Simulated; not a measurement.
# Sc2Cu2, a composed functional: a self-consistent calculation at fixed positions

Program: an electronic-structure code (development build), plane waves with its own PAW datasets. The cell is strained, with displaced atoms. It was generated, and needn't be a real material.

## Input

Lengths are in Å, energies in eV and positions fractional. Keys for the starting density, mixing and convergence are left out.

```yaml
crystal:
  lattice:
    - [6.386211, 0.009461, -0.015587]
    - [0.004731, 3.200766, -0.009338]
    - [-0.007794, -0.009338, 3.21512]
  atoms:
    - { symbol: Sc, position: [0.258274, 0.471793, 0.509564] }
    - { symbol: Sc, position: [0.743989, 0.503606, 0.523478] }
    - { symbol: Cu, position: [0.016072, 0.929747, 0.972781] }
    - { symbol: Cu, position: [0.482525, 0.082444, 0.014067] }
kpoints:
  mp_grid: { grid: [3, 6, 6], shift: [0.5, 0.0, 0.0] }
magnetization:
  spin_polarized: false
scf:
  occupations: { method: fermi_dirac }
  lower_state_search: "off"
hamiltonian:
  pseudopotentials: { kind: paw }
  xc: { exchange: r2scan, correlation: pbe }
basis:
  ecutwfc: 500
```

## Result

- Free energy: -17542.6428 eV per cell, -4385.6607 eV per atom (its zero depends on the PAW datasets)
- Energy extrapolated to zero smearing: -17542.5994 eV per cell
- Valence electrons: 60
- k-points at the start of the run: 56
- Spin: not polarised

Electrons near each atom are the smooth valence density's integral over a sphere (radii in Å: Sc 1.40, Cu 1.40). The spheres may overlap, only waves up to 11 Å⁻¹ are summed, and the values aren't ionic charges.

| Atom | Electrons |
|---|---|
| Sc 1 | 9.71 |
| Sc 2 | 9.52 |
| Cu 3 | 18.66 |
| Cu 4 | 18.78 |

Long-wave Fourier components of the smooth valence density, as its integral over the cell times exp(-iG·r), in electrons:

| h k l | d, Å | Re | Im |
|---|---|---|---|
| 1 0 0 | 6.386 | -0.84 | -3.76 |
| 0 0 1 | 3.215 | 16.6 | 2.63 |
| 0 1 0 | 3.201 | 13.5 | -2.06 |
| 2 0 0 | 3.193 | 16.2 | 0.46 |
| 1 0 -1 | 2.877 | 0.82 | -6.55 |
| 1 0 1 | 2.866 | -0.01 | 0.73 |
| 1 1 0 | 2.865 | -0.29 | 10.5 |
| 1 -1 0 | 2.858 | 2.42 | -15.9 |
| 0 1 -1 | 2.275 | 32.7 | -0.16 |
| 2 0 -1 | 2.271 | 32.8 | 0.08 |
| 2 1 0 | 2.264 | 33.4 | -0.11 |
| 0 1 1 | 2.262 | 29.7 | -0.19 |
| 2 0 1 | 2.260 | 34.0 | 0.14 |
| 2 -1 0 | 2.257 | 28.3 | 0.07 |

This state isn't known to be the ground state.
